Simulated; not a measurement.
# Pb4Cd4Au4, a composed functional: a self-consistent calculation at fixed positions

Program: an electronic-structure code (development build), plane waves with its own PAW datasets. The cell is a known structure type with other elements put in, then strained and with its atoms displaced. It was generated, and needn't be a real material.

## Input

Lengths are in Å, energies in eV and positions fractional. Keys for the starting density, mixing and convergence are left out.

```yaml
crystal:
  lattice:
    - [7.343498, -0.004539, -0.091733]
    - [-0.002686, 4.611066, 0.052838]
    - [-0.109808, 0.106887, 9.098127]
  atoms:
    - { symbol: Pb, position: [0.024455, 0.233356, 0.697377] }
    - { symbol: Pb, position: [0.413902, 0.719186, 0.191982] }
    - { symbol: Pb, position: [0.537107, 0.237426, 0.81234] }
    - { symbol: Pb, position: [0.975462, 0.75953, 0.301727] }
    - { symbol: Cd, position: [0.125844, 0.249393, 0.044231] }
    - { symbol: Cd, position: [0.407631, 0.789896, 0.533118] }
    - { symbol: Cd, position: [0.661477, 0.289832, 0.4397] }
    - { symbol: Cd, position: [0.882809, 0.797116, 0.985856] }
    - { symbol: Au, position: [0.286765, 0.233851, 0.356399] }
    - { symbol: Au, position: [0.243368, 0.740056, 0.860032] }
    - { symbol: Au, position: [0.747109, 0.283925, 0.148131] }
    - { symbol: Au, position: [0.797045, 0.75079, 0.633924] }
kpoints:
  mp_grid: { grid: [3, 4, 2], shift: [0.0, 0.5, 0.0] }
magnetization:
  spin_polarized: false
scf:
  occupations: { method: methfessel_paxton, width: 0.0454 }
  lower_state_search: "off"
hamiltonian:
  pseudopotentials: { kind: paw }
  xc: { exchange: b88, correlation: pbe }
basis:
  ecutwfc: 420
```

## Result

- Free energy: -133655.7727 eV per cell, -11137.9811 eV per atom (its zero depends on the PAW datasets)
- Energy extrapolated to zero smearing: -133655.7724 eV per cell
- Valence electrons: 212
- k-points at the start of the run: 12
- Spin: not polarised

Electrons near each atom are the smooth valence density's integral over a sphere (radii in Å: Pb 1.40, Cd 1.40, Au 1.40). The spheres may overlap, only waves up to 11 Å⁻¹ are summed, and the values aren't ionic charges.

| Atom | Electrons |
|---|---|
| Pb 1 | 11.94 |
| Pb 2 | 11.97 |
| Pb 3 | 11.87 |
| Pb 4 | 11.94 |
| Cd 5 | 18.71 |
| Cd 6 | 18.68 |
| Cd 7 | 18.71 |
| Cd 8 | 18.72 |
| Au 9 | 17.83 |
| Au 10 | 17.75 |
| Au 11 | 17.79 |
| Au 12 | 17.77 |

Long-wave Fourier components of the smooth valence density, as its integral over the cell times exp(-iG·r), in electrons:

| h k l | d, Å | Re | Im |
|---|---|---|---|
| 0 0 1 | 9.094 | 1.24 | -8.05 |
| 1 0 0 | 7.342 | 4.78 | 1.07 |
| 1 0 -1 | 5.782 | 32.5 | -11.4 |
| 1 0 1 | 5.645 | 32.3 | -2.68 |
| 0 1 0 | 4.610 | 2.86 | -0.42 |
| 0 0 2 | 4.547 | 13.7 | -0.77 |
| 0 1 1 | 4.151 | -23.2 | 5.11 |
| 0 1 -1 | 4.074 | 23.5 | -7.23 |
| 1 0 -2 | 3.909 | -26.8 | 16.7 |
| 1 -1 0 | 3.906 | -0.48 | -9.66 |
| 1 1 0 | 3.903 | 9.03 | 0.07 |
| 1 0 2 | 3.824 | 28.1 | -6.63 |
| 2 0 0 | 3.671 | -20.9 | 16.2 |
| 1 -1 -1 | 3.632 | 13.7 | 5.83 |

This state isn't known to be the ground state.
